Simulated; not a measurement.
# P2Tl2O8, a composed functional: a self-consistent calculation at fixed positions

Program: an electronic-structure code (development build), plane waves with its own PAW datasets. The cell is strained, with displaced atoms. It was generated, and needn't be a real material.

## Input

Lengths are in Å, energies in eV and positions fractional. Keys for the starting density, mixing and convergence are left out.

```yaml
crystal:
  lattice:
    - [2.687134, 4.071561, -0.00219]
    - [2.704733, -4.083415, -0.015122]
    - [0.02269, -0.011416, -7.000122]
  atoms:
    - { symbol: P, position: [0.382319, 0.677243, 0.730901] }
    - { symbol: P, position: [0.575705, 0.331482, 0.270649] }
    - { symbol: Tl, position: [0.006102, 0.009344, 0.968737] }
    - { symbol: Tl, position: [0.036761, 0.99288, 0.500567] }
    - { symbol: O, position: [0.738018, 0.784825, 0.763182] }
    - { symbol: O, position: [0.282798, 0.254726, 0.232096] }
    - { symbol: O, position: [0.786243, 0.705456, 0.266309] }
    - { symbol: O, position: [0.247579, 0.31035, 0.753603] }
    - { symbol: O, position: [0.236496, 0.749256, 0.954814] }
    - { symbol: O, position: [0.798429, 0.279195, 0.440898] }
    - { symbol: O, position: [0.803589, 0.256257, 0.077493] }
    - { symbol: O, position: [0.245521, 0.754787, 0.580026] }
kpoints:
  mp_grid: { grid: [4, 4, 3], shift: [0.5, 0.5, 0.0] }
magnetization:
  spin_polarized: false
scf:
  occupations: { method: fermi_dirac, width: 0.0331 }
  lower_state_search: "off"
hamiltonian:
  pseudopotentials: { kind: paw }
  xc:
    exchange: { pbe: { weight: 1.0, kappa: 1.058, mu: 0.2375 } }
    correlation: pbe
basis:
  ecutwfc: 420
```

## Result

- Free energy: -29033.3213 eV per cell, -2419.4434 eV per atom (its zero depends on the PAW datasets)
- Energy extrapolated to zero smearing: -29033.3213 eV per cell
- Valence electrons: 84
- k-points at the start of the run: 24
- Spin: not polarised

Electrons near each atom are the smooth valence density's integral over a sphere (radii in Å: P 1.39, Tl 1.40, O 0.95). The spheres may overlap, only waves up to 11 Å⁻¹ are summed, and the values aren't ionic charges.

| Atom | Electrons |
|---|---|
| P 1 | 8.72 |
| P 2 | 8.23 |
| Tl 3 | 11.78 |
| Tl 4 | 11.53 |
| O 5 | 5.90 |
| O 6 | 6.08 |
| O 7 | 5.72 |
| O 8 | 5.82 |
| O 9 | 5.68 |
| O 10 | 5.70 |
| O 11 | 5.68 |
| O 12 | 6.17 |

Long-wave Fourier components of the smooth valence density, as its integral over the cell times exp(-iG·r), in electrons:

| h k l | d, Å | Re | Im |
|---|---|---|---|
| 0 0 1 | 7.000 | -0.13 | 1.80 |
| 0 1 0 | 4.507 | 12.5 | 0.01 |
| 1 0 0 | 4.489 | 17.7 | -3.42 |
| 1 -1 0 | 4.077 | 15.3 | -0.79 |
| 0 1 1 | 3.802 | -11.4 | 2.03 |
| 1 0 1 | 3.785 | 11.1 | 0.60 |
| 0 1 -1 | 3.777 | 13.0 | -3.99 |
| 1 0 -1 | 3.772 | -9.90 | -0.23 |
| 1 -1 -1 | 3.528 | 9.91 | 1.92 |
| 1 -1 1 | 3.518 | -8.53 | 4.54 |
| 0 0 2 | 3.500 | 5.09 | 1.66 |
| 0 1 2 | 2.774 | 13.8 | 1.98 |
| 1 0 2 | 2.765 | 12.8 | 0.55 |
| 1 0 -2 | 2.755 | 19.4 | -4.29 |

This state isn't known to be the ground state.
